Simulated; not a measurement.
# B4Se8, r2SCAN: a self-consistent calculation at fixed positions

Program: an electronic-structure code (development build), plane waves with its own PAW datasets. The cell is a known structure type with other elements put in, at an estimated volume. It was generated, and needn't be a real material.

## Input

Lengths are in Å, energies in eV and positions fractional. Keys for the starting density, mixing and convergence are left out.

```yaml
crystal:
  lattice:
    - [5.773802, 0.0, 0.0]
    - [0.0, 5.773802, 0.0]
    - [0.0, 0.0, 5.773802]
  atoms:
    - { symbol: B, position: [0.0, 0.0, 0.0] }
    - { symbol: B, position: [0.5, 0.0, 0.5] }
    - { symbol: B, position: [0.5, 0.5, 0.0] }
    - { symbol: B, position: [0.0, 0.5, 0.5] }
    - { symbol: Se, position: [0.382, 0.382, 0.382] }
    - { symbol: Se, position: [0.118, 0.618, 0.882] }
    - { symbol: Se, position: [0.882, 0.118, 0.618] }
    - { symbol: Se, position: [0.618, 0.882, 0.118] }
    - { symbol: Se, position: [0.618, 0.618, 0.618] }
    - { symbol: Se, position: [0.882, 0.382, 0.118] }
    - { symbol: Se, position: [0.118, 0.882, 0.382] }
    - { symbol: Se, position: [0.382, 0.118, 0.882] }
kpoints:
  mp_grid: { grid: [3, 3, 3], shift: [0.0, 0.0, 0.0] }
magnetization:
  spin_polarized: false
scf:
  occupations: { method: fermi_dirac, width: 0.0207 }
  lower_state_search: "off"
hamiltonian:
  pseudopotentials: { kind: paw }
  xc: r2scan
basis:
  ecutwfc: 500
```

## Result

- Free energy: -44440.3588 eV per cell, -3703.3632 eV per atom (its zero depends on the PAW datasets)
- Energy extrapolated to zero smearing: -44440.3491 eV per cell
- Valence electrons: 140
- k-points at the start of the run: 4
- Spin: not polarised

Electrons near each atom are the smooth valence density's integral over a sphere (radii in Å: B 1.15, Se 1.40). The spheres may overlap, only waves up to 11 Å⁻¹ are summed, and the values aren't ionic charges.

| Atom | Electrons |
|---|---|
| B 1 | 2.41 |
| B 2 | 2.41 |
| B 3 | 2.41 |
| B 4 | 2.41 |
| Se 5 | 15.13 |
| Se 6 | 15.13 |
| Se 7 | 15.13 |
| Se 8 | 15.13 |
| Se 9 | 15.13 |
| Se 10 | 15.13 |
| Se 11 | 15.13 |
| Se 12 | 15.13 |

Long-wave Fourier components of the smooth valence density, as its integral over the cell times exp(-iG·r), in electrons:

| h k l | d, Å | Re | Im |
|---|---|---|---|
| 1 1 1 | 3.333 | -30.9 | 0.00 |
| 1 1 -1 | 3.333 | -30.9 | 0.00 |
| 1 -1 1 | 3.333 | -30.9 | 0.00 |
| 1 -1 -1 | 3.333 | -30.9 | 0.00 |
| 0 0 2 | 2.887 | 12.2 | 0.00 |
| 0 2 0 | 2.887 | 12.2 | 0.00 |
| 2 0 0 | 2.887 | 12.2 | 0.00 |
| 0 2 1 | 2.582 | 52.5 | 0.00 |
| 0 2 -1 | 2.582 | -52.5 | 0.00 |
| 1 0 2 | 2.582 | 52.5 | 0.00 |
| 1 0 -2 | 2.582 | -52.5 | 0.00 |
| 2 1 0 | 2.582 | 52.5 | 0.00 |
| 2 -1 0 | 2.582 | -52.5 | 0.00 |
| 1 1 2 | 2.357 | -36.1 | 0.00 |

This state isn't known to be the ground state.
